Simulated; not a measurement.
# As2Ag6, PBE: a self-consistent calculation at fixed positions

Program: an electronic-structure code (development build), plane waves with its own PAW datasets. The cell is a known structure type with other elements put in, then strained and with its atoms displaced. It was generated, and needn't be a real material.

## Input

Lengths are in Å, energies in eV and positions fractional. Keys for the starting density, mixing and convergence are left out.

```yaml
crystal:
  lattice:
    - [2.451918, 4.151992, 0.014949]
    - [-2.483463, 4.170205, 0.025198]
    - [-0.018189, 0.041137, 9.004119]
  atoms:
    - { symbol: As, position: [0.342294, 0.343832, 0.2702] }
    - { symbol: As, position: [0.567254, 0.772223, 0.76612] }
    - { symbol: Ag, position: [0.022781, 0.982175, 0.230001] }
    - { symbol: Ag, position: [0.025553, 0.930995, 0.75515] }
    - { symbol: Ag, position: [0.265656, 0.367355, 0.551447] }
    - { symbol: Ag, position: [0.634887, 0.692559, 0.09984] }
    - { symbol: Ag, position: [0.36092, 0.271991, 0.930827] }
    - { symbol: Ag, position: [0.620719, 0.628554, 0.436908] }
kpoints:
  mp_grid: { grid: [4, 4, 2], shift: [0.5, 0.0, 0.5] }
magnetization:
  spin_polarized: false
scf:
  occupations: { method: fermi_dirac }
  lower_state_search: "off"
hamiltonian:
  pseudopotentials: { kind: paw }
  xc: pbe
basis:
  ecutwfc: 420
```

## Result

- Free energy: -55253.4146 eV per cell, -6906.6768 eV per atom (its zero depends on the PAW datasets)
- Energy extrapolated to zero smearing: -55253.3921 eV per cell
- Valence electrons: 144
- k-points at the start of the run: 16
- Spin: not polarised

Electrons near each atom are the smooth valence density's integral over a sphere (radii in Å: As 1.40, Ag 1.40). The spheres may overlap, only waves up to 11 Å⁻¹ are summed, and the values aren't ionic charges.

| Atom | Electrons |
|---|---|
| As 1 | 13.87 |
| As 2 | 14.01 |
| Ag 3 | 17.93 |
| Ag 4 | 18.06 |
| Ag 5 | 17.95 |
| Ag 6 | 17.89 |
| Ag 7 | 17.90 |
| Ag 8 | 17.90 |

Long-wave Fourier components of the smooth valence density, as its integral over the cell times exp(-iG·r), in electrons:

| h k l | d, Å | Re | Im |
|---|---|---|---|
| 0 0 1 | 9.004 | -0.30 | -4.04 |
| 0 0 2 | 4.502 | -16.3 | 1.51 |
| 0 1 0 | 4.259 | -4.27 | 8.98 |
| 1 0 0 | 4.231 | -19.8 | -14.7 |
| 1 1 0 | 4.161 | -8.60 | -1.60 |
| 0 1 1 | 3.862 | 12.2 | 11.0 |
| 0 1 -1 | 3.838 | 19.6 | -8.51 |
| 1 0 1 | 3.831 | 2.47 | 5.81 |
| 1 0 -1 | 3.827 | -8.85 | 3.36 |
| 1 1 1 | 3.791 | -8.32 | -5.02 |
| 1 1 -1 | 3.764 | 2.38 | 5.57 |
| 0 1 2 | 3.107 | -26.8 | -15.9 |
| 1 0 2 | 3.085 | -22.4 | -9.12 |
| 1 0 -2 | 3.081 | -29.7 | 10.3 |

This state isn't known to be the ground state.
